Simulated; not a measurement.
# PLiS4Zn, a composed functional: a self-consistent calculation at fixed positions

Program: an electronic-structure code (development build), plane waves with its own PAW datasets. The cell matches entry 1531663 of the Crystallography Open Database, at 1.048 times its volume per atom.

## Input

Lengths are in Å, energies in eV and positions fractional. Keys for the starting density, mixing and convergence are left out.

```yaml
crystal:
  lattice:
    - [0.0, 5.827727, 0.0]
    - [5.827727, 0.0, 0.0]
    - [2.913863, 2.913863, -4.526696]
  atoms:
    - { symbol: P, position: [0.75, 0.25, 0.5] }
    - { symbol: Li, position: [0.5, 0.5, 0.0] }
    - { symbol: S, position: [0.412, 0.9223, 0.7304] }
    - { symbol: S, position: [0.0777, 0.1424, 0.2696] }
    - { symbol: S, position: [0.8576, 0.3473, 0.7304] }
    - { symbol: S, position: [0.6527, 0.588, 0.2696] }
    - { symbol: Zn, position: [0.0, 0.0, 0.0] }
kpoints:
  mp_grid: { grid: [4, 4, 4], shift: [0.0, 0.0, 0.0] }
magnetization:
  spin_polarized: false
scf:
  occupations: { method: fermi_dirac }
  lower_state_search: "off"
hamiltonian:
  pseudopotentials: { kind: paw }
  xc: { exchange: r2scan, correlation: pbe }
basis:
  ecutwfc: 500
```

## Result

- Free energy: -7918.6524 eV per cell, -1131.2361 eV per atom (its zero depends on the PAW datasets)
- Energy extrapolated to zero smearing: -7918.6524 eV per cell
- Valence electrons: 44
- k-points at the start of the run: 14
- Spin: not polarised

Electrons near each atom are the smooth valence density's integral over a sphere (radii in Å: P 1.39, Li 1.40, S 1.32, Zn 1.40). The spheres may overlap, only waves up to 11 Å⁻¹ are summed, and the values aren't ionic charges.

| Atom | Electrons |
|---|---|
| P 1 | 5.39 |
| Li 2 | 2.80 |
| S 3 | 5.48 |
| S 4 | 5.48 |
| S 5 | 5.48 |
| S 6 | 5.48 |
| Zn 7 | 11.28 |

Long-wave Fourier components of the smooth valence density, as its integral over the cell times exp(-iG·r), in electrons:

| h k l | d, Å | Re | Im |
|---|---|---|---|
| 0 1 1 | 4.900 | 8.22 | 5.82 |
| 1 0 1 | 4.900 | 8.22 | -5.82 |
| 0 1 0 | 4.900 | 8.22 | -5.82 |
| 1 0 0 | 4.900 | 8.22 | 5.82 |
| 0 0 1 | 4.527 | 7.06 | 0.00 |
| 1 1 1 | 4.121 | 8.52 | 0.00 |
| 1 -1 0 | 4.121 | 8.52 | 0.00 |
| 1 1 2 | 3.047 | 12.0 | 10.3 |
| 1 -1 1 | 3.047 | 12.0 | -10.3 |
| 1 -1 -1 | 3.047 | 12.0 | 10.3 |
| 1 1 0 | 3.047 | 12.0 | -10.3 |
| 0 2 1 | 2.914 | 2.47 | 0.00 |
| 2 0 1 | 2.914 | 2.47 | 0.00 |
| 0 1 2 | 2.680 | 5.90 | -0.03 |

This state isn't known to be the ground state.
